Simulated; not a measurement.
# Ti2Co4O8, PBE +U: a self-consistent calculation at fixed positions

Program: an electronic-structure code (development build), plane waves with its own PAW datasets. The cell is a known structure type with other elements put in, at an estimated volume. It was generated, and needn't be a real material.

## Input

Lengths are in Å, energies in eV and positions fractional. Keys for the starting density, mixing and convergence are left out.

```yaml
crystal:
  lattice:
    - [0.0, 4.17238499, 4.17238499]
    - [4.17238499, 0.0, 4.17238499]
    - [4.17238499, 4.17238499, 0.0]
  atoms:
    - { symbol: Ti, position: [0.125, 0.125, 0.125] }
    - { symbol: Ti, position: [0.875, 0.875, 0.875] }
    - { symbol: Co, position: [0.5, 0.5, 0.5] }
    - { symbol: Co, position: [0.0, 0.5, 0.5] }
    - { symbol: Co, position: [0.5, 0.5, 0.0] }
    - { symbol: Co, position: [0.5, 0.0, 0.5] }
    - { symbol: O, position: [0.2648, 0.2648, 0.2648] }
    - { symbol: O, position: [0.2944, 0.7352, 0.7352] }
    - { symbol: O, position: [0.2648, 0.2648, 0.7056] }
    - { symbol: O, position: [0.7352, 0.2944, 0.7352] }
    - { symbol: O, position: [0.7056, 0.2648, 0.2648] }
    - { symbol: O, position: [0.7352, 0.7352, 0.7352] }
    - { symbol: O, position: [0.2648, 0.7056, 0.2648] }
    - { symbol: O, position: [0.7352, 0.7352, 0.2944] }
kpoints:
  mp_grid: { grid: [4, 4, 4], shift: [0.0, 0.0, 0.0] }
magnetization:
  spin_polarized: true
scf:
  occupations: { method: fermi_dirac }
hamiltonian:
  pseudopotentials: { kind: paw }
  xc: pbe
  hubbard:
    projectors: all-electron-ortho-atomic
    sites:
      - { species: Co, l: d, u_eff: 5.93 }
      - { species: Ti, l: d, u_eff: 1.02 }
basis:
  ecutwfc: 420
```

## Result

- Free energy: -30035.3047 eV per cell, -2145.3789 eV per atom (its zero depends on the PAW datasets)
- Energy extrapolated to zero smearing: -30035.3032 eV per cell
- Valence electrons: 140
- k-points at the start of the run: 36 (the crystal's symmetry wasn't imposed)
- Spin: collinear
- Total spin moment of the cell: about 12.0 μB

Electrons near each atom are the smooth valence density's integral over a sphere (radii in Å: Ti 1.40, Co 1.39, O 0.95). The spheres may overlap, only waves up to 11 Å⁻¹ are summed, and the values aren't ionic charges. The spin moments are the program's own, from other spheres that don't overlap.

| Atom | Electrons | Spin moment, μB |
|---|---|---|
| Ti 1 | 11.01 | 0.29 |
| Ti 2 | 11.01 | 0.29 |
| Co 3 | 17.30 | 2.48 |
| Co 4 | 17.30 | 2.48 |
| Co 5 | 17.31 | 2.48 |
| Co 6 | 17.30 | 2.48 |
| O 7 | 5.76 | 0.03 |
| O 8 | 5.76 | 0.04 |
| O 9 | 5.76 | 0.02 |
| O 10 | 5.76 | 0.04 |
| O 11 | 5.76 | 0.04 |
| O 12 | 5.76 | 0.03 |
| O 13 | 5.76 | 0.04 |
| O 14 | 5.76 | 0.02 |

Long-wave Fourier components of the smooth valence density, as its integral over the cell times exp(-iG·r), in electrons:

| h k l | d, Å | Re | Im |
|---|---|---|---|
| 0 0 1 | 4.818 | -22.3 | 0.00 |
| 0 1 0 | 4.818 | -22.3 | 0.00 |
| 1 0 0 | 4.818 | -22.3 | 0.00 |
| 1 1 1 | 4.818 | 22.3 | 0.00 |
| 1 1 0 | 4.172 | -0.03 | 0.00 |
| 0 1 -1 | 2.950 | 15.3 | 0.00 |
| 1 0 -1 | 2.950 | 15.3 | 0.00 |
| 1 1 2 | 2.950 | -15.2 | 0.00 |
| 1 2 1 | 2.950 | -15.3 | 0.00 |
| 1 -1 0 | 2.950 | 15.3 | 0.00 |
| 2 1 1 | 2.950 | -15.3 | 0.00 |
| 0 1 2 | 2.516 | -30.0 | 0.00 |
| 0 2 1 | 2.516 | -29.8 | 0.00 |
| 1 0 2 | 2.516 | -30.0 | 0.00 |

This state isn't known to be the ground state.
